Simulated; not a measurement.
# Ge6Yb10, PBEsol: a self-consistent calculation at fixed positions

Program: an electronic-structure code (development build), plane waves with its own PAW datasets. The cell matches entry 1533952 of the Crystallography Open Database, at 0.967 times its volume per atom.

## Input

Lengths are in Å, energies in eV and positions fractional. Keys for the starting density, mixing and convergence are left out.

```yaml
crystal:
  lattice:
    - [8.31918359, 0.0, 0.0]
    - [-4.15959179, 7.20462262, 0.0]
    - [0.0, 0.0, 6.40180608]
  atoms:
    - { symbol: Ge, position: [0.6073, 0.0, 0.25] }
    - { symbol: Ge, position: [0.6073, 0.6073, 0.75] }
    - { symbol: Ge, position: [0.0, 0.6073, 0.25] }
    - { symbol: Ge, position: [0.3927, 0.0, 0.75] }
    - { symbol: Ge, position: [0.3927, 0.3927, 0.25] }
    - { symbol: Ge, position: [0.0, 0.3927, 0.75] }
    - { symbol: Yb, position: [0.3333, 0.6667, 0.0] }
    - { symbol: Yb, position: [0.6666, 0.3333, 0.5] }
    - { symbol: Yb, position: [0.6667, 0.3333, 0.0] }
    - { symbol: Yb, position: [0.3334, 0.6667, 0.5] }
    - { symbol: Yb, position: [0.252, 0.0, 0.25] }
    - { symbol: Yb, position: [0.252, 0.252, 0.75] }
    - { symbol: Yb, position: [0.0, 0.252, 0.25] }
    - { symbol: Yb, position: [0.748, 0.0, 0.75] }
    - { symbol: Yb, position: [0.748, 0.748, 0.25] }
    - { symbol: Yb, position: [0.0, 0.748, 0.75] }
  symmetry: { detect: false, time_reversal: true }
kpoints:
  mp_grid: { grid: [3, 3, 3], shift: [0.0, 0.0, 0.5] }
magnetization:
  spin_polarized: true
scf:
  occupations: { method: fermi_dirac }
  lower_state_search: "off"
hamiltonian:
  pseudopotentials: { kind: paw }
  xc: pbesol
basis:
  ecutwfc: 420
```

## Result

- Free energy: -162297.2175 eV per cell, -10143.5761 eV per atom (its zero depends on the PAW datasets)
- Energy extrapolated to zero smearing: -162296.5387 eV per cell
- Valence electrons: 324
- k-points at the start of the run: 14
- Spin: collinear, with every site's spin moment under 0.01 μB

Electrons near each atom are the smooth valence density's integral over a sphere (radii in Å: Ge 1.40, Yb 1.40). The spheres may overlap, only waves up to 11 Å⁻¹ are summed, and the values aren't ionic charges.

| Atom | Electrons |
|---|---|
| Ge 1 | 13.06 |
| Ge 2 | 13.06 |
| Ge 3 | 13.06 |
| Ge 4 | 13.06 |
| Ge 5 | 13.06 |
| Ge 6 | 13.06 |
| Yb 7 | 22.14 |
| Yb 8 | 22.14 |
| Yb 9 | 22.14 |
| Yb 10 | 22.14 |
| Yb 11 | 22.01 |
| Yb 12 | 22.01 |
| Yb 13 | 22.01 |
| Yb 14 | 22.01 |
| Yb 15 | 22.01 |
| Yb 16 | 22.01 |

Long-wave Fourier components of the smooth valence density, as its integral over the cell times exp(-iG·r), in electrons:

| h k l | d, Å | Re | Im |
|---|---|---|---|
| 1 0 0 | 7.205 | -15.9 | 0.00 |
| 1 -1 0 | 7.205 | -15.9 | 0.00 |
| 0 1 0 | 7.205 | -15.8 | 0.00 |
| 1 0 1 | 4.785 | 0.02 | 0.00 |
| 1 0 -1 | 4.785 | 0.02 | 0.00 |
| 1 -1 1 | 4.785 | -0.02 | 0.00 |
| 1 -1 -1 | 4.785 | -0.02 | 0.00 |
| 2 -1 0 | 4.160 | 6.82 | 0.00 |
| 1 1 0 | 4.160 | 6.82 | 0.00 |
| 1 -2 0 | 4.160 | 6.82 | 0.00 |
| 2 0 0 | 3.602 | -41.6 | 0.00 |
| 2 -2 0 | 3.602 | -41.6 | 0.00 |
| 0 2 0 | 3.602 | -41.6 | 0.00 |
| 2 -1 1 | 3.488 | 25.0 | 0.00 |

This state isn't known to be the ground state.
